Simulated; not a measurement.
# Bi3AsS3, r2SCAN: a self-consistent calculation at fixed positions

Program: an electronic-structure code (development build), plane waves with its own PAW datasets. The cell is a known structure type with other elements put in, at an estimated volume. It was generated, and needn't be a real material.

## Input

Lengths are in Å, energies in eV and positions fractional. Keys for the starting density, mixing and convergence are left out.

```yaml
crystal:
  lattice:
    - [6.149299, 0.0, 0.0]
    - [-1.681559, 5.914912, 0.0]
    - [-1.681559, -2.226246, 5.479969]
  atoms:
    - { symbol: Bi, position: [0.9957, 0.9957, 0.6088] }
    - { symbol: Bi, position: [0.6088, 0.9957, 0.9957] }
    - { symbol: Bi, position: [0.9957, 0.6088, 0.9957] }
    - { symbol: As, position: [0.4458, 0.4458, 0.4458] }
    - { symbol: S, position: [0.431, 0.431, 0.067] }
    - { symbol: S, position: [0.067, 0.431, 0.431] }
    - { symbol: S, position: [0.431, 0.067, 0.431] }
kpoints:
  mp_grid: { grid: [4, 4, 4], shift: [0.5, 0.5, 0.5] }
magnetization:
  spin_polarized: false
scf:
  occupations: { method: fermi_dirac, width: 0.0119 }
  lower_state_search: "off"
hamiltonian:
  pseudopotentials: { kind: paw }
  xc: r2scan
basis:
  ecutwfc: 500
```

## Result

- Free energy: -44813.4401 eV per cell, -6401.9200 eV per atom (its zero depends on the PAW datasets)
- Energy extrapolated to zero smearing: -44813.4383 eV per cell
- Valence electrons: 78
- k-points at the start of the run: 10
- Spin: not polarised

Electrons near each atom are the smooth valence density's integral over a sphere (radii in Å: Bi 1.40, As 1.40, S 1.32). The spheres may overlap, only waves up to 11 Å⁻¹ are summed, and the values aren't ionic charges.

| Atom | Electrons |
|---|---|
| Bi 1 | 12.57 |
| Bi 2 | 12.57 |
| Bi 3 | 12.57 |
| As 4 | 14.12 |
| S 5 | 5.22 |
| S 6 | 5.22 |
| S 7 | 5.22 |

Long-wave Fourier components of the smooth valence density, as its integral over the cell times exp(-iG·r), in electrons:

| h k l | d, Å | Re | Im |
|---|---|---|---|
| 0 0 1 | 5.480 | -1.74 | -1.98 |
| 1 0 0 | 5.480 | -1.74 | -1.98 |
| 0 1 0 | 5.480 | -1.74 | -1.98 |
| 0 1 -1 | 4.907 | 5.31 | 0.00 |
| 1 -1 0 | 4.907 | 5.31 | 0.00 |
| 1 0 -1 | 4.907 | 5.31 | 0.00 |
| 1 -1 1 | 3.656 | -24.7 | 2.27 |
| 1 1 -1 | 3.656 | -24.7 | 2.27 |
| 1 -1 -1 | 3.656 | -24.7 | -2.27 |
| 0 1 1 | 3.303 | -0.89 | 19.8 |
| 1 0 1 | 3.303 | -0.89 | 19.8 |
| 1 1 0 | 3.303 | -0.89 | 19.8 |
| 0 1 -2 | 2.932 | -8.28 | 11.8 |
| 1 0 -2 | 2.932 | -8.28 | 11.8 |

This state isn't known to be the ground state.
